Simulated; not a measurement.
# Br8Pa2, PBE: a self-consistent calculation at fixed positions

Program: an electronic-structure code (development build), plane waves with its own PAW datasets. The cell is strained, with displaced atoms. It was generated, and needn't be a real material.

## Input

Lengths are in Å, energies in eV and positions fractional. Keys for the starting density, mixing and convergence are left out.

```yaml
crystal:
  lattice:
    - [-4.348739, 4.347709, 3.921117]
    - [4.348515, -4.346825, 3.919889]
    - [4.34847, 4.346557, -3.920137]
  atoms:
    - { symbol: Br, position: [0.403007, 0.863404, 0.570244] }
    - { symbol: Br, position: [0.852321, 0.754335, 0.459432] }
    - { symbol: Br, position: [0.757025, 0.801257, 0.921939] }
    - { symbol: Br, position: [0.802252, 0.317693, 0.044055] }
    - { symbol: Br, position: [0.670585, 0.230418, 0.465511] }
    - { symbol: Br, position: [0.154823, 0.637827, 0.934973] }
    - { symbol: Br, position: [0.261504, 0.190162, 0.039297] }
    - { symbol: Br, position: [0.144867, 0.257744, 0.549304] }
    - { symbol: Pa, position: [0.110951, 0.842168, 0.24588] }
    - { symbol: Pa, position: [0.939224, 0.178342, 0.777731] }
kpoints:
  mp_grid: { grid: [3, 3, 3], shift: [0.5, 0.5, 0.5] }
magnetization:
  spin_polarized: false
scf:
  occupations: { method: fermi_dirac }
  lower_state_search: "off"
hamiltonian:
  pseudopotentials: { kind: paw }
  xc: pbe
basis:
  ecutwfc: 420
```

## Result

- Free energy: -49572.2372 eV per cell, -4957.2237 eV per atom (its zero depends on the PAW datasets)
- Energy extrapolated to zero smearing: -49571.9594 eV per cell
- Valence electrons: 82
- k-points at the start of the run: 14
- Spin: not polarised

Electrons near each atom are the smooth valence density's integral over a sphere (radii in Å: Br 1.40, Pa 1.40). The spheres may overlap, only waves up to 11 Å⁻¹ are summed, and the values aren't ionic charges.

| Atom | Electrons |
|---|---|
| Br 1 | 6.23 |
| Br 2 | 6.18 |
| Br 3 | 6.15 |
| Br 4 | 6.23 |
| Br 5 | 6.15 |
| Br 6 | 6.36 |
| Br 7 | 6.25 |
| Br 8 | 6.25 |
| Pa 9 | 9.84 |
| Pa 10 | 9.97 |

Long-wave Fourier components of the smooth valence density, as its integral over the cell times exp(-iG·r), in electrons:

| h k l | d, Å | Re | Im |
|---|---|---|---|
| 1 -1 0 | 6.149 | -3.02 | -1.05 |
| 0 0 1 | 6.149 | 1.47 | 3.39 |
| 1 0 -1 | 5.824 | 11.8 | -2.39 |
| 1 0 0 | 5.823 | 20.3 | 0.01 |
| 0 1 0 | 5.823 | 11.4 | -2.66 |
| 0 1 -1 | 5.822 | -14.6 | -0.79 |
| 1 -1 -1 | 4.348 | 19.5 | -0.39 |
| 1 -1 1 | 4.347 | -18.0 | 1.87 |
| 1 1 -1 | 3.921 | -5.91 | 5.37 |
| 2 -1 -1 | 3.484 | -3.03 | -2.05 |
| 0 1 1 | 3.484 | 2.84 | -0.89 |
| 1 0 -2 | 3.484 | 0.62 | -0.91 |
| 2 -1 0 | 3.484 | 1.89 | 0.99 |
| 1 -2 0 | 3.484 | -6.75 | -1.56 |

This state isn't known to be the ground state.
